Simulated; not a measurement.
# Na3F6PH4Pt, a composed functional: a self-consistent calculation at fixed positions

Program: an electronic-structure code (development build), plane waves with its own PAW datasets. The cell is a stack of two films. It was generated, and needn't be a real material.

## Input

Lengths are in Å, energies in eV and positions fractional. Keys for the starting density, mixing and convergence are left out.

```yaml
crystal:
  lattice:
    - [5.150699, -0.075098, 0.040802]
    - [-2.527395, 4.477485, -0.084654]
    - [0.072382, -0.131639, 9.15507]
  atoms:
    - { symbol: Na, position: [0.507707, 0.1394, 0.309705] }
    - { symbol: F, position: [0.699907, 0.944529, 0.159534] }
    - { symbol: F, position: [0.130959, 0.97907, 0.150948] }
    - { symbol: F, position: [0.322272, 0.338129, 0.446595] }
    - { symbol: F, position: [0.903226, 0.361319, 0.434138] }
    - { symbol: F, position: [0.323, 0.76359, 0.44766] }
    - { symbol: F, position: [0.700094, 0.552483, 0.151881] }
    - { symbol: P, position: [0.841508, 0.806114, 0.045353] }
    - { symbol: H, position: [0.343089, 0.81783, 0.828674] }
    - { symbol: H, position: [0.904658, 0.398386, 0.848643] }
    - { symbol: H, position: [0.061311, 0.228475, 0.64898] }
    - { symbol: H, position: [0.482524, 0.638267, 0.659159] }
    - { symbol: Pt, position: [0.177981, 0.517011, 0.753319] }
    - { symbol: Na, position: [0.520617, 0.173837, 0.653911] }
    - { symbol: Na, position: [0.840542, 0.821746, 0.855156] }
kpoints:
  mp_grid: { grid: [4, 4, 2], shift: [0.5, 0.0, 0.0] }
magnetization:
  spin_polarized: false
scf:
  occupations: { method: fermi_dirac, width: 0.0322 }
  lower_state_search: "off"
hamiltonian:
  pseudopotentials: { kind: paw }
  xc: { exchange: { slater: 0.76, b88: 0.24 }, correlation: vwn5 }
basis:
  ecutwfc: 420
```

## Result

- Free energy: -22360.2886 eV per cell, -1490.6859 eV per atom (its zero depends on the PAW datasets)
- Energy extrapolated to zero smearing: -22360.2572 eV per cell
- Valence electrons: 96
- k-points at the start of the run: 16
- Spin: not polarised

Electrons near each atom are the smooth valence density's integral over a sphere (radii in Å: Na 1.40, F 0.96, P 1.39, H 0.66, Pt 1.40). The spheres may overlap, only waves up to 11 Å⁻¹ are summed, and the values aren't ionic charges.

| Atom | Electrons |
|---|---|
| Na 1 | 8.70 |
| F 2 | 6.82 |
| F 3 | 6.80 |
| F 4 | 6.50 |
| F 5 | 6.49 |
| F 6 | 6.48 |
| F 7 | 6.88 |
| P 8 | 8.73 |
| H 9 | 0.80 |
| H 10 | 0.79 |
| H 11 | 0.69 |
| H 12 | 0.68 |
| Pt 13 | 17.63 |
| Na 14 | 8.27 |
| Na 15 | 9.14 |

Long-wave Fourier components of the smooth valence density, as its integral over the cell times exp(-iG·r), in electrons:

| h k l | d, Å | Re | Im |
|---|---|---|---|
| 0 0 1 | 9.151 | -6.17 | 0.64 |
| 0 0 2 | 4.576 | -15.8 | -0.32 |
| 1 -1 0 | 4.462 | -5.66 | 1.05 |
| 1 0 0 | 4.449 | -3.08 | -3.70 |
| 0 1 0 | 4.439 | -2.88 | -0.44 |
| 1 -1 1 | 4.056 | 5.33 | -7.96 |
| 0 1 -1 | 4.040 | 11.9 | 34.4 |
| 1 0 -1 | 4.002 | 0.10 | 7.01 |
| 1 0 1 | 4.000 | 23.3 | 25.0 |
| 1 -1 -1 | 3.967 | 32.1 | 2.70 |
| 0 1 1 | 3.950 | 4.51 | 2.77 |
| 1 -1 2 | 3.240 | -1.32 | -7.45 |
| 0 1 -2 | 3.233 | 1.34 | 7.93 |
| 1 0 -2 | 3.191 | -4.08 | -3.64 |

This state isn't known to be the ground state.
